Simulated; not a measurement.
# Dy2Ge4, a composed functional: a self-consistent calculation at fixed positions

Program: an electronic-structure code (development build), plane waves with its own PAW datasets. The cell is a known structure type with other elements put in, at an estimated volume. It was generated, and needn't be a real material.

## Input

Lengths are in Å, energies in eV and positions fractional. Keys for the starting density, mixing and convergence are left out.

```yaml
crystal:
  lattice:
    - [0.0, 4.30439584, 4.30439584]
    - [4.30439584, 0.0, 4.30439584]
    - [4.30439584, 4.30439584, 0.0]
  atoms:
    - { symbol: Dy, position: [0.0, 0.0, 0.0] }
    - { symbol: Dy, position: [0.25, 0.25, 0.25] }
    - { symbol: Ge, position: [0.625, 0.625, 0.625] }
    - { symbol: Ge, position: [0.125, 0.625, 0.625] }
    - { symbol: Ge, position: [0.625, 0.625, 0.125] }
    - { symbol: Ge, position: [0.625, 0.125, 0.625] }
kpoints:
  mp_grid: { grid: [4, 4, 4], shift: [0.0, 0.0, 0.0] }
magnetization:
  spin_polarized: false
scf:
  occupations: { method: methfessel_paxton, width: 0.187 }
  lower_state_search: "off"
hamiltonian:
  pseudopotentials: { kind: paw }
  xc: { exchange: { rpbe: 0.34, pbe: 0.66 }, correlation: pbesol }
basis:
  ecutwfc: 420
```

## Result

- Free energy: -38449.0983 eV per cell, -6408.1830 eV per atom (its zero depends on the PAW datasets)
- Energy extrapolated to zero smearing: -38449.0313 eV per cell
- Valence electrons: 96
- k-points at the start of the run: 8
- Spin: not polarised

Electrons near each atom are the smooth valence density's integral over a sphere (radii in Å: Dy 1.40, Ge 1.40). The spheres may overlap, only waves up to 11 Å⁻¹ are summed, and the values aren't ionic charges.

| Atom | Electrons |
|---|---|
| Dy 1 | 17.82 |
| Dy 2 | 17.82 |
| Ge 3 | 12.69 |
| Ge 4 | 12.69 |
| Ge 5 | 12.69 |
| Ge 6 | 12.69 |

Long-wave Fourier components of the smooth valence density, as its integral over the cell times exp(-iG·r), in electrons:

| h k l | d, Å | Re | Im |
|---|---|---|---|
| 0 0 1 | 4.970 | -0.57 | 0.57 |
| 0 1 0 | 4.970 | -0.57 | 0.57 |
| 1 0 0 | 4.970 | -0.57 | 0.57 |
| 1 1 1 | 4.970 | -0.57 | -0.57 |
| 0 1 -1 | 3.044 | 25.5 | 0.00 |
| 1 0 -1 | 3.044 | 25.5 | 0.00 |
| 1 1 2 | 3.044 | 25.5 | 0.00 |
| 1 2 1 | 3.044 | 25.5 | 0.00 |
| 1 -1 0 | 3.044 | 25.5 | 0.00 |
| 2 1 1 | 3.044 | 25.5 | 0.00 |
| 0 1 2 | 2.596 | 23.9 | 23.9 |
| 0 2 1 | 2.596 | 23.9 | 23.9 |
| 1 0 2 | 2.596 | 23.9 | 23.9 |
| 1 1 -1 | 2.596 | 23.9 | -23.9 |

A later search on this cell and these settings reached a state 2.9 meV per atom lower, so the state above isn't the ground state.
